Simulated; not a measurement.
# Ni4H4Tb2, PBE: a self-consistent calculation at fixed positions

Program: an electronic-structure code (development build), plane waves with its own PAW datasets. The cell is a known structure type with other elements put in, at an estimated volume. It was generated, and needn't be a real material.

## Input

Lengths are in Å, energies in eV and positions fractional. Keys for the starting density, mixing and convergence are left out.

```yaml
crystal:
  lattice:
    - [1.91415321, 3.31541265, 0.0]
    - [-1.91415321, 3.31541265, 3.90843367]
    - [3.82830641, 0.0, 3.90843367]
  atoms:
    - { symbol: Ni, position: [0.25, 0.4167, 0.0833] }
    - { symbol: Ni, position: [0.75, 0.9167, 0.5833] }
    - { symbol: Ni, position: [0.24995, 0.08335, 0.41665] }
    - { symbol: Ni, position: [0.74995, 0.58335, 0.91665] }
    - { symbol: H, position: [0.0, 0.3333, 0.6667] }
    - { symbol: H, position: [0.5, 0.8333, 0.1667] }
    - { symbol: H, position: [5.0e-05, 0.66665, 0.33335] }
    - { symbol: H, position: [0.50005, 0.16665, 0.83335] }
    - { symbol: Tb, position: [0.0, 0.0, 0.0] }
    - { symbol: Tb, position: [0.5, 0.5, 0.5] }
kpoints:
  mp_grid: { grid: [5, 4, 4], shift: [0.0, 0.5, 0.5] }
magnetization:
  spin_polarized: true
scf:
  occupations: { method: fermi_dirac, width: 0.061 }
hamiltonian:
  pseudopotentials: { kind: paw }
  xc: pbe
basis:
  ecutwfc: 420
```

## Result

- Free energy: -43311.7187 eV per cell, -4331.1719 eV per atom (its zero depends on the PAW datasets)
- Energy extrapolated to zero smearing: -43311.6286 eV per cell
- Valence electrons: 114
- k-points at the start of the run: 40
- Spin: collinear
- Total spin moment of the cell: about 13.4 μB

Electrons near each atom are the smooth valence density's integral over a sphere (radii in Å: Ni 1.38, H 0.66, Tb 1.40). The spheres may overlap, only waves up to 11 Å⁻¹ are summed, and the values aren't ionic charges. The spin moments are the program's own, from other spheres that don't overlap.

| Atom | Electrons | Spin moment, μB |
|---|---|---|
| Ni 1 | 18.10 | 0.38 |
| Ni 2 | 18.10 | 0.38 |
| Ni 3 | 18.10 | 0.38 |
| Ni 4 | 18.10 | 0.38 |
| H 5 | 0.68 | 0.00 |
| H 6 | 0.68 | 0.00 |
| H 7 | 0.68 | 0.00 |
| H 8 | 0.68 | 0.00 |
| Tb 9 | 16.89 | 5.81 |
| Tb 10 | 16.89 | 5.81 |

Long-wave Fourier components of the smooth valence density, as its integral over the cell times exp(-iG·r), in electrons:

| h k l | d, Å | Re | Im |
|---|---|---|---|
| 0 1 1 | 3.908 | -29.9 | 0.00 |
| 1 1 0 | 3.315 | -5.11 | 0.00 |
| 1 0 1 | 3.315 | -5.13 | -0.01 |
| 0 1 -1 | 3.315 | -5.13 | 0.01 |
| 1 0 -1 | 2.528 | 43.4 | 0.00 |
| 1 2 1 | 2.528 | 43.4 | 0.00 |
| 1 1 2 | 2.528 | 43.4 | 0.01 |
| 1 -1 0 | 2.528 | 43.4 | 0.01 |
| 0 0 2 | 2.528 | 43.4 | 0.01 |
| 0 2 0 | 2.528 | 43.4 | -0.01 |
| 0 2 2 | 1.954 | 57.3 | 0.00 |
| 2 1 1 | 1.914 | 56.1 | 0.01 |
| 1 2 -1 | 1.914 | 56.2 | -0.01 |
| 1 -1 2 | 1.914 | 56.2 | 0.02 |

This state isn't known to be the ground state. An open f shell has many self-consistent states, and a run often ends in a higher one.
